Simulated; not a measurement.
# Cs2MoCl6, PBEsol with spin-orbit coupling: a self-consistent calculation at fixed positions

Program: an electronic-structure code (development build), plane waves with its own PAW datasets. The cell is strained, with displaced atoms. It was generated, and needn't be a real material.

## Input

Lengths are in Å, energies in eV and positions fractional. Keys for the starting density, mixing and convergence are left out.

```yaml
crystal:
  lattice:
    - [-0.043181, 5.185239, 5.217925]
    - [5.162372, -0.042426, 5.217171]
    - [5.164737, 5.18685, -0.044792]
  atoms:
    - { symbol: Cs, position: [0.247282, 0.249852, 0.251642] }
    - { symbol: Cs, position: [0.75741, 0.74284, 0.752113] }
    - { symbol: Mo, position: [0.001436, 0.002025, 0.992552] }
    - { symbol: Cl, position: [0.22861, 0.764989, 0.237538] }
    - { symbol: Cl, position: [0.227728, 0.770764, 0.772115] }
    - { symbol: Cl, position: [0.774146, 0.232071, 0.768224] }
    - { symbol: Cl, position: [0.768761, 0.231494, 0.228819] }
    - { symbol: Cl, position: [0.232434, 0.227082, 0.768072] }
    - { symbol: Cl, position: [0.77269, 0.768525, 0.227865] }
kpoints:
  mp_grid: { grid: [3, 3, 3], shift: [0.0, 0.5, 0.5] }
magnetization:
  noncollinear: true
  spin_orbit: true
scf:
  occupations: { method: methfessel_paxton, width: 0.2766 }
hamiltonian:
  pseudopotentials: { kind: paw_fr }
  xc: pbesol
basis:
  ecutwfc: 420
```

## Result

- Free energy: -22456.1560 eV per cell, -2495.1284 eV per atom (its zero depends on the PAW datasets)
- Energy extrapolated to zero smearing: -22456.1208 eV per cell
- Valence electrons: 74
- k-points at the start of the run: 14
- Spin: spinor wavefunctions, with every site's spin moment under 0.01 μB

Electrons near each atom are the smooth valence density's integral over a sphere (radii in Å: Cs 1.40, Mo 1.40, Cl 1.28). The spheres may overlap, only waves up to 11 Å⁻¹ are summed, and the values aren't ionic charges.

| Atom | Electrons |
|---|---|
| Cs 1 | 6.67 |
| Cs 2 | 6.67 |
| Mo 3 | 12.57 |
| Cl 4 | 6.19 |
| Cl 5 | 6.23 |
| Cl 6 | 6.22 |
| Cl 7 | 6.20 |
| Cl 8 | 6.21 |
| Cl 9 | 6.20 |

Long-wave Fourier components of the smooth valence density, as the integral over the cell of the density times exp(-iG·r), in electrons:

| h k l | d, Å | Re | Im |
|---|---|---|---|
| 0 0 1 | 6.035 | 15.9 | 0.47 |
| 1 0 0 | 6.033 | 16.8 | -0.13 |
| 0 1 0 | 6.032 | 15.6 | -0.11 |
| 1 1 1 | 5.966 | 16.2 | 0.24 |
| 1 1 0 | 5.240 | 10.7 | -0.27 |
| 1 0 1 | 5.207 | 10.6 | 1.09 |
| 0 1 1 | 5.185 | 10.7 | 0.55 |
| 0 1 -1 | 3.709 | 9.04 | -0.54 |
| 1 0 -1 | 3.702 | 9.16 | -0.32 |
| 1 -1 0 | 3.689 | 9.09 | -0.55 |
| 2 1 1 | 3.678 | 9.15 | 0.37 |
| 1 2 1 | 3.669 | 9.07 | 0.05 |
| 1 1 2 | 3.660 | 9.00 | 1.06 |
| 1 1 -1 | 3.167 | 6.65 | -0.49 |

A later search on this cell and these settings reached a state 47 meV per atom lower, so the state above isn't the ground state.
